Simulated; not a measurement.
# Mg6BaPb, a composed functional: a self-consistent calculation at fixed positions

Program: an electronic-structure code (development build), plane waves with its own PAW datasets. The cell is a known structure type with other elements put in, at an estimated volume. It was generated, and needn't be a real material.

## Input

Lengths are in Å, energies in eV and positions fractional. Keys for the starting density, mixing and convergence are left out.

```yaml
crystal:
  lattice:
    - [5.413445, 0.0, 0.0]
    - [-0.643787, 5.375029, 0.0]
    - [-0.643787, -0.7255, 5.325841]
  atoms:
    - { symbol: Mg, position: [0.272, 0.272, 0.861] }
    - { symbol: Mg, position: [0.861, 0.272, 0.272] }
    - { symbol: Mg, position: [0.272, 0.861, 0.272] }
    - { symbol: Mg, position: [0.728, 0.728, 0.139] }
    - { symbol: Mg, position: [0.728, 0.139, 0.728] }
    - { symbol: Mg, position: [0.139, 0.728, 0.728] }
    - { symbol: Ba, position: [0.5, 0.5, 0.5] }
    - { symbol: Pb, position: [0.0, 0.0, 0.0] }
kpoints:
  mp_grid: { grid: [4, 4, 4], shift: [0.5, 0.5, 0.5] }
magnetization:
  spin_polarized: false
scf:
  occupations: { method: methfessel_paxton, width: 0.0897 }
  lower_state_search: "off"
hamiltonian:
  pseudopotentials: { kind: paw }
  xc:
    exchange: { pbe: { weight: 1.0, kappa: 0.862, mu: 0.1533 } }
    correlation: { pbe: { weight: 1.0, beta: 0.0457 } }
basis:
  ecutwfc: 420
```

## Result

- Free energy: -29190.5317 eV per cell, -3648.8165 eV per atom (its zero depends on the PAW datasets)
- Energy extrapolated to zero smearing: -29190.5306 eV per cell
- Valence electrons: 84
- k-points at the start of the run: 10
- Spin: not polarised

Electrons near each atom are the smooth valence density's integral over a sphere (radii in Å: Mg 1.40, Ba 1.40, Pb 1.40). The spheres may overlap, only waves up to 11 Å⁻¹ are summed, and the values aren't ionic charges.

| Atom | Electrons |
|---|---|
| Mg 1 | 9.53 |
| Mg 2 | 9.53 |
| Mg 3 | 9.53 |
| Mg 4 | 9.53 |
| Mg 5 | 9.53 |
| Mg 6 | 9.53 |
| Ba 7 | 7.76 |
| Pb 8 | 13.26 |

Long-wave Fourier components of the smooth valence density, as its integral over the cell times exp(-iG·r), in electrons:

| h k l | d, Å | Re | Im |
|---|---|---|---|
| 0 0 1 | 5.326 | 10.7 | 0.00 |
| 0 1 0 | 5.326 | 10.7 | 0.00 |
| 1 0 0 | 5.326 | 10.7 | 0.00 |
| 0 1 -1 | 4.049 | 3.77 | 0.00 |
| 1 -1 0 | 4.049 | 3.77 | 0.00 |
| 1 0 -1 | 4.049 | 3.77 | 0.00 |
| 0 1 1 | 3.535 | 19.2 | 0.00 |
| 1 0 1 | 3.535 | 19.2 | 0.00 |
| 1 1 0 | 3.535 | 19.2 | 0.00 |
| 1 -1 1 | 3.223 | 17.2 | 0.00 |
| 1 1 -1 | 3.223 | 17.2 | 0.00 |
| 1 -1 -1 | 3.223 | 17.2 | 0.00 |
| 1 1 1 | 2.729 | -29.5 | 0.00 |
| 0 0 2 | 2.663 | -18.8 | 0.00 |

This state isn't known to be the ground state.
